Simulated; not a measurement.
# V3Si4, a composed functional: a self-consistent calculation at fixed positions

Program: an electronic-structure code (development build), plane waves with its own PAW datasets. The cell is a known structure type with other elements put in, at an estimated volume. It was generated, and needn't be a real material.

## Input

Lengths are in Å, energies in eV and positions fractional. Keys for the starting density, mixing and convergence are left out.

```yaml
crystal:
  lattice:
    - [0.0, 3.096265, 0.0]
    - [5.942999, -1.548133, 0.0]
    - [2.396813, 0.0, -4.98911]
  atoms:
    - { symbol: V, position: [0.744, 0.488, 0.303] }
    - { symbol: V, position: [0.256, 0.512, 0.697] }
    - { symbol: V, position: [0.0, 0.0, 0.0] }
    - { symbol: Si, position: [0.113, 0.226, 0.547] }
    - { symbol: Si, position: [0.887, 0.774, 0.453] }
    - { symbol: Si, position: [0.64, 0.28, 0.028] }
    - { symbol: Si, position: [0.36, 0.72, 0.972] }
kpoints:
  mp_grid: { grid: [4, 2, 2], shift: [0, 0, 0] }
magnetization:
  spin_polarized: false
scf:
  occupations: { method: gaussian, width: 0.0128 }
hamiltonian:
  pseudopotentials: { kind: paw }
  xc: { exchange: pbe, correlation: pbe, exx: { coeff: 0.384 } }
basis:
  ecutwfc: 420
```

## Result

The hybrid ran on the mesh above. Its free energy and density were then corrected to a 6×4×4 mesh, by adding the change that a PBE run showed between the two meshes.

- Free energy: -11274.5180 eV per cell, -1610.6454 eV per atom (its zero depends on the PAW datasets)
- Valence electrons: 55
- k-points at the start of the run: 12
- Spin: not polarised

Electrons near each atom are the smooth valence density's integral over a sphere (radii in Å: V 1.40, Si 1.40). The spheres may overlap, only waves up to 11 Å⁻¹ are summed, and the values aren't ionic charges.

| Atom | Electrons |
|---|---|
| V 1 | 13.30 |
| V 2 | 13.30 |
| V 3 | 13.03 |
| Si 4 | 4.12 |
| Si 5 | 4.12 |
| Si 6 | 3.94 |
| Si 7 | 3.94 |

Long-wave Fourier components of the smooth valence density, as its integral over the cell times exp(-iG·r), in electrons:

| h k l | d, Å | Re | Im |
|---|---|---|---|
| 0 1 0 | 5.357 | -11.3 | 0.00 |
| 0 0 1 | 4.989 | 3.84 | 0.00 |
| 0 1 1 | 4.844 | 15.3 | 0.00 |
| 0 1 -1 | 3.051 | 14.3 | 0.00 |
| 1 -1 0 | 2.974 | 7.88 | 0.00 |
| 1 0 0 | 2.974 | 7.93 | 0.00 |
| 0 2 1 | 2.952 | 5.49 | 0.00 |
| 0 1 2 | 2.766 | 19.4 | 0.00 |
| 1 0 1 | 2.702 | 21.0 | 0.00 |
| 1 -1 -1 | 2.702 | 21.0 | 0.00 |
| 0 2 0 | 2.678 | 19.7 | 0.00 |
| 0 0 2 | 2.495 | -2.19 | 0.00 |
| 1 0 -1 | 2.430 | -7.57 | 0.00 |
| 1 -1 1 | 2.430 | -7.54 | 0.00 |

This state isn't known to be the ground state.
